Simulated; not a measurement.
# TbCs2F6Ga, PBE: a self-consistent calculation at fixed positions

Program: an electronic-structure code (development build), plane waves with its own PAW datasets. The cell is disordered. It was generated, and needn't be a real material.

## Input

Lengths are in Å, energies in eV and positions fractional. Keys for the starting density, mixing and convergence are left out.

```yaml
crystal:
  lattice:
    - [4.954165, -0.240638, -0.052141]
    - [1.103439, 5.914204, 0.495964]
    - [-1.642862, -1.391162, 7.039382]
  symmetry: { detect: false, time_reversal: true }
  atoms:
    - { symbol: Tb, position: [0.52803, 0.352961, 0.957999], spin: 6.0 }
    - { symbol: Cs, position: [0.68464, 0.787801, 0.692518] }
    - { symbol: Cs, position: [0.154853, 0.292503, 0.323117] }
    - { symbol: F, position: [0.167303, 0.762632, 0.233915] }
    - { symbol: F, position: [0.600775, 0.250612, 0.631044] }
    - { symbol: F, position: [0.190512, 0.09825, 0.657894] }
    - { symbol: F, position: [0.973359, 0.574619, 0.02247] }
    - { symbol: F, position: [0.247203, 0.702377, 0.849641] }
    - { symbol: F, position: [0.997207, 0.169801, 0.867091] }
    - { symbol: Ga, position: [0.599665, 0.791403, 0.240737] }
kpoints:
  mp_grid: { grid: [4, 3, 3], shift: [0.0, 0.0, 0.0] }
magnetization:
  spin_polarized: true
  magnetic_field: 7.53
scf:
  occupations: { method: fermi_dirac, width: 0.1259 }
  lower_state_search: "off"
hamiltonian:
  pseudopotentials: { kind: paw }
  xc: pbe
basis:
  ecutwfc: 420
```

## Result

- Free energy: -29920.8454 eV per cell, -2992.0845 eV per atom (its zero depends on the PAW datasets)
- Energy extrapolated to zero smearing: -29920.6547 eV per cell
- Valence electrons: 92
- k-points at the start of the run: 19
- Spin: collinear
- Total spin moment of the cell: about 6.1 μB

Electrons near each atom are the smooth valence density's integral over a sphere (radii in Å: Tb 1.40, Cs 1.40, F 0.96, Ga 1.40). The spheres may overlap, only waves up to 11 Å⁻¹ are summed, and the values aren't ionic charges. The spin moments are the program's own, from other spheres that don't overlap.

| Atom | Electrons | Spin moment, μB |
|---|---|---|
| Tb 1 | 16.49 | 5.61 |
| Cs 2 | 6.71 | 0.00 |
| Cs 3 | 6.70 | 0.00 |
| F 4 | 6.64 | 0.01 |
| F 5 | 6.65 | 0.03 |
| F 6 | 6.58 | 0.27 |
| F 7 | 6.64 | 0.03 |
| F 8 | 6.64 | 0.00 |
| F 9 | 6.60 | 0.16 |
| Ga 10 | 11.59 | -0.01 |

Long-wave Fourier components of the smooth valence density, as its integral over the cell times exp(-iG·r), in electrons:

| h k l | d, Å | Re | Im |
|---|---|---|---|
| 0 0 1 | 7.121 | 18.7 | 6.63 |
| 0 1 0 | 5.938 | -5.61 | -1.83 |
| 0 1 -1 | 4.860 | -33.7 | -3.40 |
| 1 0 0 | 4.808 | -8.99 | -3.70 |
| 1 0 -1 | 4.436 | -0.52 | 1.38 |
| 0 1 1 | 4.310 | 2.23 | 2.45 |
| 1 1 0 | 3.945 | 4.14 | 0.38 |
| 1 1 -1 | 3.890 | 13.9 | -5.07 |
| 1 0 1 | 3.648 | -0.49 | 0.24 |
| 0 0 2 | 3.561 | -9.38 | 3.11 |
| 1 -1 0 | 3.558 | 3.97 | -4.99 |
| 1 -1 -1 | 3.292 | -12.6 | -9.46 |
| 0 1 -2 | 3.232 | -19.3 | -13.6 |
| 1 0 -2 | 3.197 | -8.36 | 1.54 |

This state isn't known to be the ground state. An open f shell has many self-consistent states, and a run often ends in a higher one.
